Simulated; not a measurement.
# AgBr2, r2SCAN: a self-consistent calculation at fixed positions

Program: an electronic-structure code (development build), plane waves with its own PAW datasets. The cell is a known structure type with other elements put in, at an estimated volume. It was generated, and needn't be a real material.

## Input

Lengths are in Å, energies in eV and positions fractional. Keys for the starting density, mixing and convergence are left out.

```yaml
crystal:
  lattice:
    - [3.973935, 0.0, 0.0]
    - [-1.986967, 3.441529, 0.0]
    - [0.0, -2.294349, 6.329231]
  atoms:
    - { symbol: Ag, position: [0.0, 0.0, 0.0] }
    - { symbol: Br, position: [0.25, 0.5, 0.75] }
    - { symbol: Br, position: [0.75, 0.5, 0.25] }
kpoints:
  mp_grid: { grid: [5, 6, 3], shift: [0.5, 0.5, 0.0] }
magnetization:
  spin_polarized: false
scf:
  occupations: { method: fermi_dirac }
  lower_state_search: "off"
hamiltonian:
  pseudopotentials: { kind: paw }
  xc: r2scan
basis:
  ecutwfc: 500
```

## Result

- Free energy: -13190.4914 eV per cell, -4396.8305 eV per atom (its zero depends on the PAW datasets)
- Energy extrapolated to zero smearing: -13190.4110 eV per cell
- Valence electrons: 33
- k-points at the start of the run: 45
- Spin: not polarised

Electrons near each atom are the smooth valence density's integral over a sphere (radii in Å: Ag 1.40, Br 1.40). The spheres may overlap, only waves up to 11 Å⁻¹ are summed, and the values aren't ionic charges.

| Atom | Electrons |
|---|---|
| Ag 1 | 17.85 |
| Br 2 | 5.99 |
| Br 3 | 5.99 |

Long-wave Fourier components of the smooth valence density, as its integral over the cell times exp(-iG·r), in electrons:

| h k l | d, Å | Re | Im |
|---|---|---|---|
| 0 0 1 | 6.329 | 17.0 | 0.00 |
| 0 1 -1 | 3.386 | 13.6 | 0.00 |
| 1 -1 0 | 3.386 | 13.6 | 0.00 |
| 1 0 0 | 3.386 | 13.6 | 0.00 |
| 0 1 0 | 3.236 | 6.81 | 0.00 |
| 1 -1 1 | 3.236 | 6.81 | 0.00 |
| 1 0 -1 | 3.236 | 6.81 | 0.00 |
| 0 0 2 | 3.165 | 6.88 | 0.00 |
| 0 1 -2 | 2.786 | 16.8 | 0.00 |
| 1 -1 -1 | 2.786 | 16.8 | 0.00 |
| 1 0 1 | 2.786 | 16.8 | 0.00 |
| 0 1 1 | 2.550 | 11.0 | 0.00 |
| 1 -1 2 | 2.550 | 11.0 | 0.00 |
| 1 0 -2 | 2.550 | 11.0 | 0.00 |

This state isn't known to be the ground state.
